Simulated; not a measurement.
# Ag4Al4S8, a composed functional: a self-consistent calculation at fixed positions

Program: an electronic-structure code (development build), plane waves with its own PAW datasets. The cell is a slab in vacuum. It was generated, and needn't be a real material.

## Input

Lengths are in Å, energies in eV and positions fractional. Keys for the starting density, mixing and convergence are left out.

```yaml
crystal:
  lattice:
    - [6.572939, 0.0, 0.0]
    - [0.048304, 3.359209, 0.0]
    - [0.0, 0.0, 20.645037]
  atoms:
    - { symbol: Ag, position: [0.543265, 0.866156, 0.126317] }
    - { symbol: Ag, position: [0.535634, 0.365768, 0.279116] }
    - { symbol: Ag, position: [0.570366, 0.883638, 0.419516] }
    - { symbol: Ag, position: [0.556157, 0.311397, 0.572696] }
    - { symbol: Al, position: [0.012148, 0.913599, 0.024747] }
    - { symbol: Al, position: [0.97865, 0.369327, 0.166027] }
    - { symbol: Al, position: [0.006998, 0.869595, 0.326245] }
    - { symbol: Al, position: [0.006231, 0.308168, 0.469052] }
    - { symbol: S, position: [0.18546, 0.934854, 0.121212] }
    - { symbol: S, position: [0.201135, 0.344832, 0.265035] }
    - { symbol: S, position: [0.198726, 0.856745, 0.41837] }
    - { symbol: S, position: [0.220837, 0.355059, 0.567934] }
    - { symbol: S, position: [0.807134, 0.365414, 0.074728] }
    - { symbol: S, position: [0.815256, 0.895807, 0.224893] }
    - { symbol: S, position: [0.838423, 0.359731, 0.365347] }
    - { symbol: S, position: [0.840107, 0.815937, 0.517636] }
kpoints:
  mp_grid: { grid: [3, 5, 1], shift: [0.0, 0.5, 0.0] }
magnetization:
  spin_polarized: false
scf:
  occupations: { method: cold, width: 0.0423 }
  lower_state_search: "off"
hamiltonian:
  pseudopotentials: { kind: paw }
  xc: { exchange: b88, correlation: pbe }
basis:
  ecutwfc: 420
```

## Result

- Free energy: -39843.6193 eV per cell, -2490.2262 eV per atom (its zero depends on the PAW datasets)
- Energy extrapolated to zero smearing: -39843.6185 eV per cell
- Valence electrons: 136
- k-points at the start of the run: 8
- Spin: not polarised

Electrons near each atom are the smooth valence density's integral over a sphere (radii in Å: Ag 1.40, Al 1.40, S 1.32). The spheres may overlap, only waves up to 11 Å⁻¹ are summed, and the values aren't ionic charges.

| Atom | Electrons |
|---|---|
| Ag 1 | 18.05 |
| Ag 2 | 18.15 |
| Ag 3 | 18.01 |
| Ag 4 | 18.06 |
| Al 5 | 2.08 |
| Al 6 | 2.75 |
| Al 7 | 2.83 |
| Al 8 | 2.70 |
| S 9 | 5.62 |
| S 10 | 5.58 |
| S 11 | 5.60 |
| S 12 | 5.22 |
| S 13 | 5.60 |
| S 14 | 5.56 |
| S 15 | 5.73 |
| S 16 | 5.49 |

Long-wave Fourier components of the smooth valence density, as its integral over the cell times exp(-iG·r), in electrons:

| h k l | d, Å | Re | Im |
|---|---|---|---|
| 0 0 1 | 20.645 | -33.8 | -61.4 |
| 0 0 2 | 10.322 | 9.63 | -16.6 |
| 0 0 3 | 6.882 | -13.6 | -0.24 |
| 1 0 0 | 6.572 | -41.6 | 20.1 |
| 1 0 1 | 6.263 | 25.1 | 11.3 |
| 1 0 -1 | 6.263 | 6.81 | -22.0 |
| 1 0 2 | 5.544 | 1.23 | 13.1 |
| 1 0 -2 | 5.544 | 0.12 | -4.56 |
| 0 0 4 | 5.161 | -15.4 | -18.7 |
| 1 0 3 | 4.753 | 8.60 | -7.31 |
| 1 0 -3 | 4.753 | 1.35 | 3.51 |
| 0 0 5 | 4.129 | -1.18 | 4.68 |
| 1 0 4 | 4.059 | 15.8 | 6.91 |
| 1 0 -4 | 4.059 | 10.7 | -10.7 |

This state isn't known to be the ground state.
